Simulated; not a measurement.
# KAlSGeO8, a composed functional: a self-consistent calculation at fixed positions

Program: an electronic-structure code (development build), plane waves with its own PAW datasets. The cell is a crystal's, with a point defect. It was generated, and needn't be a real material.

## Input

Lengths are in Å, energies in eV and positions fractional. Keys for the starting density, mixing and convergence are left out.

```yaml
crystal:
  lattice:
    - [4.603437, 0.002878, 0.01103]
    - [-2.299226, 4.008755, 0.007047]
    - [0.018657, 0.024535, 7.835423]
  atoms:
    - { symbol: K, position: [0.992178, 0.995697, 0.001721] }
    - { symbol: Al, position: [0.984836, 0.976154, 0.500116] }
    - { symbol: S, position: [0.327862, 0.658316, 0.222039] }
    - { symbol: Ge, position: [0.662243, 0.338842, 0.781001] }
    - { symbol: O, position: [0.309974, 0.66989, 0.017418] }
    - { symbol: O, position: [0.633176, 0.315643, 0.980181] }
    - { symbol: O, position: [0.300578, 0.352035, 0.311623] }
    - { symbol: O, position: [0.650481, 0.985512, 0.313777] }
    - { symbol: O, position: [0.026265, 0.668933, 0.322948] }
    - { symbol: O, position: [0.33951, 0.313524, 0.696368] }
    - { symbol: O, position: [0.000306, 0.651846, 0.680591] }
    - { symbol: O, position: [0.695757, 0.052236, 0.691339] }
kpoints:
  mp_grid: { grid: [5, 5, 3], shift: [0.5, 0.0, 0.5] }
magnetization:
  spin_polarized: false
scf:
  occupations: { method: gaussian, width: 0.0151 }
  lower_state_search: "off"
hamiltonian:
  pseudopotentials: { kind: paw }
  xc:
    exchange: { pbe: { weight: 1.0, kappa: 1.048, mu: 0.2571 } }
    correlation: { pbe: { weight: 1.0, beta: 0.0861 } }
total_charge: -1
basis:
  ecutwfc: 420
```

## Result

- Free energy: -11859.5698 eV per cell, -988.2975 eV per atom (its zero depends on the PAW datasets)
- Energy extrapolated to zero smearing: -11859.5692 eV per cell
- Valence electrons: 81
- k-points at the start of the run: 38
- Spin: not polarised

Electrons near each atom are the smooth valence density's integral over a sphere (radii in Å: K 1.40, Al 1.40, S 1.32, Ge 1.40, O 0.95). The spheres may overlap, only waves up to 11 Å⁻¹ are summed, and the values aren't ionic charges.

| Atom | Electrons |
|---|---|
| K 1 | 8.00 |
| Al 2 | 2.00 |
| S 3 | 8.08 |
| Ge 4 | 17.46 |
| O 5 | 5.71 |
| O 6 | 5.94 |
| O 7 | 5.89 |
| O 8 | 5.73 |
| O 9 | 5.82 |
| O 10 | 5.85 |
| O 11 | 5.74 |
| O 12 | 5.88 |

Long-wave Fourier components of the smooth valence density, as its integral over the cell times exp(-iG·r), in electrons:

| h k l | d, Å | Re | Im |
|---|---|---|---|
| 0 0 1 | 7.835 | 7.37 | 8.10 |
| 0 1 0 | 4.010 | -5.53 | -7.91 |
| 1 0 0 | 3.995 | -4.38 | 4.88 |
| 1 -1 0 | 3.990 | -6.77 | -6.62 |
| 0 0 2 | 3.918 | -17.4 | 3.48 |
| 0 1 1 | 3.579 | 14.7 | -5.38 |
| 1 0 1 | 3.569 | -16.1 | -3.07 |
| 0 1 -1 | 3.561 | -14.8 | 1.65 |
| 1 -1 1 | 3.557 | 15.4 | -5.21 |
| 1 -1 -1 | 3.554 | -14.9 | 1.14 |
| 1 0 -1 | 3.548 | 11.5 | 5.13 |
| 0 1 2 | 2.811 | 10.5 | 5.57 |
| 1 0 2 | 2.807 | 2.22 | -7.58 |
| 1 -1 2 | 2.797 | 9.29 | 3.20 |

This state isn't known to be the ground state.
